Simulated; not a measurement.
# Si2SrPd2, r2SCAN: a self-consistent calculation at fixed positions

Program: an electronic-structure code (development build), plane waves with its own PAW datasets. The cell matches entry 1538944 of the Crystallography Open Database, at 1.035 times its volume per atom.

## Input

Lengths are in Å, energies in eV and positions fractional. Keys for the starting density, mixing and convergence are left out.

```yaml
crystal:
  lattice:
    - [0.0, 4.359815, 0.0]
    - [4.359815, 0.0, 0.0]
    - [2.179907, 2.179907, -4.995073]
  atoms:
    - { symbol: Si, position: [0.375, 0.375, 0.25] }
    - { symbol: Si, position: [0.625, 0.625, 0.75] }
    - { symbol: Sr, position: [0.0, 0.0, 0.0] }
    - { symbol: Pd, position: [0.75, 0.25, 0.5] }
    - { symbol: Pd, position: [0.25, 0.75, 0.5] }
kpoints:
  mp_grid: { grid: [5, 5, 4], shift: [0.0, 0.0, 0.5] }
magnetization:
  spin_polarized: false
scf:
  occupations: { method: fermi_dirac, width: 0.1483 }
  lower_state_search: "off"
hamiltonian:
  pseudopotentials: { kind: paw }
  xc: r2scan
basis:
  ecutwfc: 500
```

## Result

- Free energy: -18808.6379 eV per cell, -3761.7276 eV per atom (its zero depends on the PAW datasets)
- Energy extrapolated to zero smearing: -18808.5418 eV per cell
- Valence electrons: 54
- k-points at the start of the run: 30
- Spin: not polarised

Electrons near each atom are the smooth valence density's integral over a sphere (radii in Å: Si 1.40, Sr 1.40, Pd 1.40). The spheres may overlap, only waves up to 11 Å⁻¹ are summed, and the values aren't ionic charges.

| Atom | Electrons |
|---|---|
| Si 1 | 3.44 |
| Si 2 | 3.44 |
| Sr 3 | 8.07 |
| Pd 4 | 17.44 |
| Pd 5 | 17.44 |

Long-wave Fourier components of the smooth valence density, as its integral over the cell times exp(-iG·r), in electrons:

| h k l | d, Å | Re | Im |
|---|---|---|---|
| 0 0 1 | 4.995 | -23.3 | 0.00 |
| 0 1 0 | 3.996 | 3.38 | 0.00 |
| 0 1 1 | 3.996 | 3.38 | 0.00 |
| 1 0 0 | 3.996 | 3.38 | 0.00 |
| 1 0 1 | 3.996 | 3.38 | 0.00 |
| 1 1 1 | 3.083 | -16.8 | 0.00 |
| 1 -1 0 | 3.083 | -16.8 | 0.00 |
| 0 1 2 | 2.646 | 4.83 | 0.00 |
| 0 1 -1 | 2.646 | 4.83 | 0.00 |
| 1 0 2 | 2.646 | 4.83 | 0.00 |
| 1 0 -1 | 2.646 | 4.83 | 0.00 |
| 1 1 0 | 2.623 | 24.6 | 0.00 |
| 1 1 2 | 2.623 | 24.6 | 0.00 |
| 1 -1 1 | 2.623 | 24.6 | 0.00 |

This state isn't known to be the ground state.
